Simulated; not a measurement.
# Ti6B4Tm2, PBE: a self-consistent calculation at fixed positions

Program: an electronic-structure code (development build), plane waves with its own PAW datasets. The cell is a known structure type with other elements put in, at an estimated volume. It was generated, and needn't be a real material.

## Input

Lengths are in Å, energies in eV and positions fractional. Keys for the starting density, mixing and convergence are left out.

```yaml
crystal:
  lattice:
    - [5.42184147, 0.0, -3.11075396]
    - [2.68654302, -4.65566902, 0.0]
    - [5.3243326, 0.0, 3.11075396]
  atoms:
    - { symbol: Ti, position: [0.0, 0.5, 0.5] }
    - { symbol: Ti, position: [0.5, 0.5, 0.0] }
    - { symbol: Ti, position: [0.25, 0.5, 0.75] }
    - { symbol: Ti, position: [0.75, 0.5, 0.25] }
    - { symbol: B, position: [0.168, 0.328, 0.168] }
    - { symbol: B, position: [0.668, 0.328, 0.668] }
    - { symbol: B, position: [0.332, 0.672, 0.332] }
    - { symbol: B, position: [0.832, 0.672, 0.832] }
    - { symbol: Tm, position: [0.0, 0.0, 0.0] }
    - { symbol: Tm, position: [0.5, 0.0, 0.5] }
    - { symbol: Ti, position: [0.0, 0.0, 0.5] }
    - { symbol: Ti, position: [0.5, 0.0, 0.0] }
kpoints:
  mp_grid: { grid: [4, 4, 4], shift: [0.0, 0.5, 0.0] }
magnetization:
  spin_polarized: true
scf:
  occupations: { method: fermi_dirac }
hamiltonian:
  pseudopotentials: { kind: paw }
  xc: pbe
basis:
  ecutwfc: 420
```

## Result

- Free energy: -41446.1351 eV per cell, -3453.8446 eV per atom (its zero depends on the PAW datasets)
- Energy extrapolated to zero smearing: -41445.8439 eV per cell
- Valence electrons: 130
- k-points at the start of the run: 32
- Spin: collinear
- Total spin moment of the cell: about 3.3 μB

Electrons near each atom are the smooth valence density's integral over a sphere (radii in Å: Ti 1.40, B 1.15, Tm 1.40). The spheres may overlap, only waves up to 11 Å⁻¹ are summed, and the values aren't ionic charges. The spin moments are the program's own, from other spheres that don't overlap.

| Atom | Electrons | Spin moment, μB |
|---|---|---|
| Ti 1 | 11.53 | 0.05 |
| Ti 2 | 11.53 | 0.05 |
| Ti 3 | 11.53 | 0.05 |
| Ti 4 | 11.53 | 0.05 |
| B 5 | 3.15 | 0.01 |
| B 6 | 3.15 | 0.01 |
| B 7 | 3.15 | 0.01 |
| B 8 | 3.15 | 0.01 |
| Tm 9 | 21.07 | 1.42 |
| Tm 10 | 21.07 | 1.42 |
| Ti 11 | 11.59 | 0.05 |
| Ti 12 | 11.59 | 0.05 |

Long-wave Fourier components of the smooth valence density, as its integral over the cell times exp(-iG·r), in electrons:

| h k l | d, Å | Re | Im |
|---|---|---|---|
| 0 1 0 | 4.656 | 14.9 | 0.00 |
| 1 0 1 | 4.653 | 14.5 | 0.00 |
| 1 1 1 | 4.653 | 14.5 | 0.00 |
| 1 0 -1 | 3.111 | -7.03 | 0.00 |
| 1 -1 1 | 2.688 | 21.3 | 0.00 |
| 1 2 1 | 2.688 | 21.3 | 0.00 |
| 2 1 2 | 2.686 | 21.3 | 0.00 |
| 2 0 0 | 2.603 | 39.3 | 0.00 |
| 2 1 0 | 2.603 | 39.3 | 0.00 |
| 1 1 -1 | 2.587 | 39.4 | 0.00 |
| 1 -1 -1 | 2.587 | 39.4 | 0.00 |
| 0 0 2 | 2.570 | 39.0 | 0.00 |
| 0 1 2 | 2.570 | 39.0 | 0.00 |
| 0 2 0 | 2.328 | 59.0 | 0.00 |

This state isn't known to be the ground state. An open f shell has many self-consistent states, and a run often ends in a higher one.
